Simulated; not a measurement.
# HgCl2, PBE: a self-consistent calculation at fixed positions

Program: an electronic-structure code (development build), plane waves with its own PAW datasets. The system is an isolated atom, molecule or cluster in a periodic box.

## Input

Lengths are in Å, energies in eV and positions fractional. Keys for the starting density, mixing and convergence are left out.

```yaml
crystal:
  lattice:
    - [13.125726, 0.0, 0.0]
    - [0.0, 13.125726, 0.0]
    - [0.0, 0.0, 13.125726]
  atoms:
    - { symbol: Hg, position: [0.5, 0.5, 0.5] }
    - { symbol: Cl, position: [0.5, 0.5, 0.678915116] }
    - { symbol: Cl, position: [0.5, 0.5, 0.321084884] }
kpoints:
  mp_grid: { grid: [1, 1, 1], shift: [0.0, 0.0, 0.0] }
magnetization:
  spin_polarized: false
scf:
  occupations: { method: methfessel_paxton, width: 0.02 }
  lower_state_search: "off"
hamiltonian:
  pseudopotentials: { kind: paw }
  xc: pbe
basis:
  ecutwfc: 420
```

## Result

- Free energy: -15973.9892 eV per cell, -5324.6631 eV per atom (its zero depends on the PAW datasets)
- Energy extrapolated to zero smearing: -15973.9892 eV per cell
- Valence electrons: 34
- k-points at the start of the run: 1
- Spin: not polarised

Electrons near each atom are the smooth valence density's integral over a sphere (radii in Å: Hg 1.40, Cl 1.28). The spheres may overlap, only waves up to 11 Å⁻¹ are summed, and the values aren't ionic charges.

| Atom | Electrons |
|---|---|
| Hg 1 | 18.52 |
| Cl 2 | 6.15 |
| Cl 3 | 6.15 |

Long-wave Fourier components of the smooth valence density, as its integral over the cell times exp(-iG·r), in electrons:

| h k l | d, Å | Re | Im |
|---|---|---|---|
| 0 0 1 | 13.126 | -25.1 | 0.00 |
| 0 1 0 | 13.126 | -32.9 | 0.00 |
| 1 0 0 | 13.126 | -32.9 | 0.00 |
| 0 1 1 | 9.281 | 24.4 | 0.00 |
| 0 1 -1 | 9.281 | 24.4 | 0.00 |
| 1 0 1 | 9.281 | 24.4 | 0.00 |
| 1 0 -1 | 9.281 | 24.4 | 0.00 |
| 1 1 0 | 9.281 | 31.9 | 0.00 |
| 1 -1 0 | 9.281 | 31.9 | 0.00 |
| 1 1 1 | 7.578 | -23.7 | 0.00 |
| 1 1 -1 | 7.578 | -23.7 | 0.00 |
| 1 -1 1 | 7.578 | -23.7 | 0.00 |
| 1 -1 -1 | 7.578 | -23.7 | 0.00 |
| 0 0 2 | 6.563 | 9.82 | 0.00 |

This state isn't known to be the ground state.
